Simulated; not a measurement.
# Pt4Sb4Ca4, a composed functional: a self-consistent calculation at fixed positions

Program: an electronic-structure code (development build), plane waves with its own PAW datasets. The cell is a known structure type with other elements put in, at an estimated volume. It was generated, and needn't be a real material.

## Input

Lengths are in Å, energies in eV and positions fractional. Keys for the starting density, mixing and convergence are left out.

```yaml
crystal:
  lattice:
    - [7.415066, 0.0, 0.0]
    - [0.0, 4.453114, 0.0]
    - [0.0, 0.0, 8.511029]
  atoms:
    - { symbol: Pt, position: [0.2702, 0.25, 0.3759] }
    - { symbol: Pt, position: [0.2298, 0.75, 0.8759] }
    - { symbol: Pt, position: [0.7702, 0.25, 0.1241] }
    - { symbol: Pt, position: [0.7298, 0.75, 0.6241] }
    - { symbol: Sb, position: [0.1484, 0.25, 0.065] }
    - { symbol: Sb, position: [0.3516, 0.75, 0.565] }
    - { symbol: Sb, position: [0.6484, 0.25, 0.435] }
    - { symbol: Sb, position: [0.8516, 0.75, 0.935] }
    - { symbol: Ca, position: [0.0291, 0.25, 0.6787] }
    - { symbol: Ca, position: [0.4709, 0.75, 0.1787] }
    - { symbol: Ca, position: [0.5291, 0.25, 0.8213] }
    - { symbol: Ca, position: [0.9709, 0.75, 0.3213] }
kpoints:
  mp_grid: { grid: [3, 4, 2], shift: [0.5, 0.0, 0.0] }
magnetization:
  spin_polarized: false
scf:
  occupations: { method: fermi_dirac }
  lower_state_search: "off"
hamiltonian:
  pseudopotentials: { kind: paw }
  xc: { exchange: { slater: 0.19, rpbe: 0.81 }, correlation: pbe }
basis:
  ecutwfc: 420
```

## Result

- Free energy: -82906.8609 eV per cell, -6908.9051 eV per atom (its zero depends on the PAW datasets)
- Energy extrapolated to zero smearing: -82906.7613 eV per cell
- Valence electrons: 172
- k-points at the start of the run: 12
- Spin: not polarised

Electrons near each atom are the smooth valence density's integral over a sphere (radii in Å: Pt 1.40, Sb 1.40, Ca 1.40). The spheres may overlap, only waves up to 11 Å⁻¹ are summed, and the values aren't ionic charges.

| Atom | Electrons |
|---|---|
| Pt 1 | 16.96 |
| Pt 2 | 16.96 |
| Pt 3 | 16.96 |
| Pt 4 | 16.96 |
| Sb 5 | 13.12 |
| Sb 6 | 13.12 |
| Sb 7 | 13.12 |
| Sb 8 | 13.12 |
| Ca 9 | 8.44 |
| Ca 10 | 8.44 |
| Ca 11 | 8.44 |
| Ca 12 | 8.44 |

Long-wave Fourier components of the smooth valence density, as its integral over the cell times exp(-iG·r), in electrons:

| h k l | d, Å | Re | Im |
|---|---|---|---|
| 1 0 1 | 5.591 | 19.2 | 0.00 |
| 1 0 -1 | 5.591 | 19.2 | 0.00 |
| 0 0 2 | 4.255 | 13.4 | 0.00 |
| 0 1 1 | 3.946 | -30.1 | 0.00 |
| 0 1 -1 | 3.946 | 30.1 | 0.00 |
| 2 0 0 | 3.708 | -37.5 | 0.00 |
| 1 0 2 | 3.691 | 23.1 | 0.00 |
| 1 0 -2 | 3.691 | -23.1 | 0.00 |
| 1 1 1 | 3.483 | 7.51 | 0.00 |
| 1 1 -1 | 3.483 | 7.51 | 0.00 |
| 1 -1 1 | 3.483 | -7.51 | 0.00 |
| 1 -1 -1 | 3.483 | -7.51 | 0.00 |
| 2 0 1 | 3.399 | 1.69 | 0.00 |
| 2 0 -1 | 3.399 | -1.69 | 0.00 |

This state isn't known to be the ground state.
